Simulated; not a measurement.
# P4Nb5Pd4, RPBE: a self-consistent calculation at fixed positions

Program: an electronic-structure code (development build), plane waves with its own PAW datasets. The cell is a known structure type with other elements put in, at an estimated volume. It was generated, and needn't be a real material.

## Input

Lengths are in Å, energies in eV and positions fractional. Keys for the starting density, mixing and convergence are left out.

```yaml
crystal:
  lattice:
    - [0.0, 0.0, 3.688899]
    - [5.087822, -5.087822, 1.844449]
    - [5.087822, 5.087822, -1.844449]
  atoms:
    - { symbol: P, position: [0.24482, 0.82177, 0.31141] }
    - { symbol: P, position: [0.06659, 0.68859, 0.82177] }
    - { symbol: P, position: [0.75518, 0.17823, 0.68859] }
    - { symbol: P, position: [0.93341, 0.31141, 0.17823] }
    - { symbol: Nb, position: [0.38055, 0.92917, 0.69027] }
    - { symbol: Nb, position: [0.30972, 0.30973, 0.92917] }
    - { symbol: Nb, position: [0.61945, 0.07083, 0.30973] }
    - { symbol: Nb, position: [0.69028, 0.69027, 0.07083] }
    - { symbol: Pd, position: [0.11028, 0.29519, 0.51575] }
    - { symbol: Pd, position: [0.40547, 0.48425, 0.29519] }
    - { symbol: Pd, position: [0.88972, 0.70481, 0.48425] }
    - { symbol: Pd, position: [0.59453, 0.51575, 0.70481] }
    - { symbol: Nb, position: [0.0, 0.0, 0.0] }
kpoints:
  mp_grid: { grid: [5, 3, 3], shift: [0.5, 0.0, 0.0] }
magnetization:
  spin_polarized: false
scf:
  occupations: { method: fermi_dirac }
  lower_state_search: "off"
hamiltonian:
  pseudopotentials: { kind: paw }
  xc: rpbe
basis:
  ecutwfc: 420
```

## Result

- Free energy: -53763.1781 eV per cell, -4135.6291 eV per atom (its zero depends on the PAW datasets)
- Energy extrapolated to zero smearing: -53763.0748 eV per cell
- Valence electrons: 157
- k-points at the start of the run: 23
- Spin: not polarised

Electrons near each atom are the smooth valence density's integral over a sphere (radii in Å: P 1.39, Nb 1.40, Pd 1.40). The spheres may overlap, only waves up to 11 Å⁻¹ are summed, and the values aren't ionic charges.

| Atom | Electrons |
|---|---|
| P 1 | 5.22 |
| P 2 | 5.22 |
| P 3 | 5.22 |
| P 4 | 5.22 |
| Nb 5 | 11.41 |
| Nb 6 | 11.41 |
| Nb 7 | 11.41 |
| Nb 8 | 11.41 |
| Pd 9 | 17.72 |
| Pd 10 | 17.72 |
| Pd 11 | 17.72 |
| Pd 12 | 17.72 |
| Nb 13 | 11.63 |

Long-wave Fourier components of the smooth valence density, as its integral over the cell times exp(-iG·r), in electrons:

| h k l | d, Å | Re | Im |
|---|---|---|---|
| 0 1 0 | 7.195 | -18.0 | 0.00 |
| 0 0 1 | 7.195 | -18.0 | 0.00 |
| 0 1 1 | 5.088 | 11.6 | 0.00 |
| 0 1 -1 | 5.088 | 11.6 | 0.00 |
| 0 2 0 | 3.598 | 3.68 | 0.00 |
| 0 0 2 | 3.598 | 3.68 | 0.00 |
| 1 0 0 | 3.468 | -6.52 | 0.00 |
| 1 0 -1 | 3.468 | -6.52 | 0.00 |
| 1 1 0 | 3.468 | -6.52 | 0.00 |
| 1 1 -1 | 3.468 | -6.52 | 0.00 |
| 0 1 2 | 3.218 | 13.8 | 0.00 |
| 0 2 1 | 3.218 | 1.90 | 0.00 |
| 0 2 -1 | 3.218 | 13.8 | 0.00 |
| 0 1 -2 | 3.218 | 1.90 | 0.00 |

This state isn't known to be the ground state.
